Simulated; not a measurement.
# C, PBE: a self-consistent calculation at fixed positions

Program: an electronic-structure code (development build), plane waves with its own PAW datasets. The cell is a known structure type with other elements put in, then strained and with its atoms displaced. It was generated, and needn't be a real material.

## Input

Lengths are in Å, energies in eV and positions fractional. Keys for the starting density, mixing and convergence are left out.

```yaml
crystal:
  lattice:
    - [-1.319153, 1.260526, 1.025941]
    - [1.313208, -1.278711, 1.040806]
    - [1.29821, 1.257767, -1.048027]
  atoms:
    - { symbol: C, position: [0.921318, 0.023493, 0.896704] }
kpoints:
  mp_grid: { grid: [11, 11, 10], shift: [0.0, 0.5, 0.0] }
magnetization:
  spin_polarized: false
scf:
  occupations: { method: methfessel_paxton, width: 0.0709 }
  lower_state_search: "off"
hamiltonian:
  pseudopotentials: { kind: paw }
  xc: pbe
basis:
  ecutwfc: 420
```

## Result

- Free energy: -246.5765 eV per cell, -246.5765 eV per atom (its zero depends on the PAW datasets)
- Energy extrapolated to zero smearing: -246.5765 eV per cell
- Valence electrons: 4
- k-points at the start of the run: 606
- Spin: not polarised

Electrons near each atom are the smooth valence density's integral over a sphere (radii in Å: C 1.06). The spheres may overlap, only waves up to 11 Å⁻¹ are summed, and the values aren't ionic charges.

| Atom | Electrons |
|---|---|
| C 1 | 3.46 |

Long-wave Fourier components of the smooth valence density, as its integral over the cell times exp(-iG·r), in electrons:

| h k l | d, Å | Re | Im |
|---|---|---|---|
| 1 -1 0 | 1.827 | 0.67 | 0.50 |
| 0 0 1 | 1.798 | 0.64 | 0.48 |
| 1 0 -1 | 1.625 | 0.57 | -0.09 |
| 0 1 0 | 1.616 | 0.56 | -0.08 |
| 0 1 -1 | 1.611 | 0.39 | -0.40 |
| 1 0 0 | 1.584 | 0.46 | 0.25 |
| 1 -1 -1 | 1.306 | 0.16 | 0.00 |
| 1 -1 1 | 1.259 | 0.03 | 0.12 |
| 1 1 -1 | 1.033 | 0.03 | -0.01 |
| 2 -2 -1 | 0.827 | -0.03 | -0.02 |
| 1 -1 -2 | 0.819 | -0.03 | 0.02 |
| 2 0 -2 | 0.812 | -0.02 | 0.01 |
| 0 2 0 | 0.808 | -0.02 | 0.01 |
| 0 2 -2 | 0.806 | 0.00 | 0.02 |

This state isn't known to be the ground state.
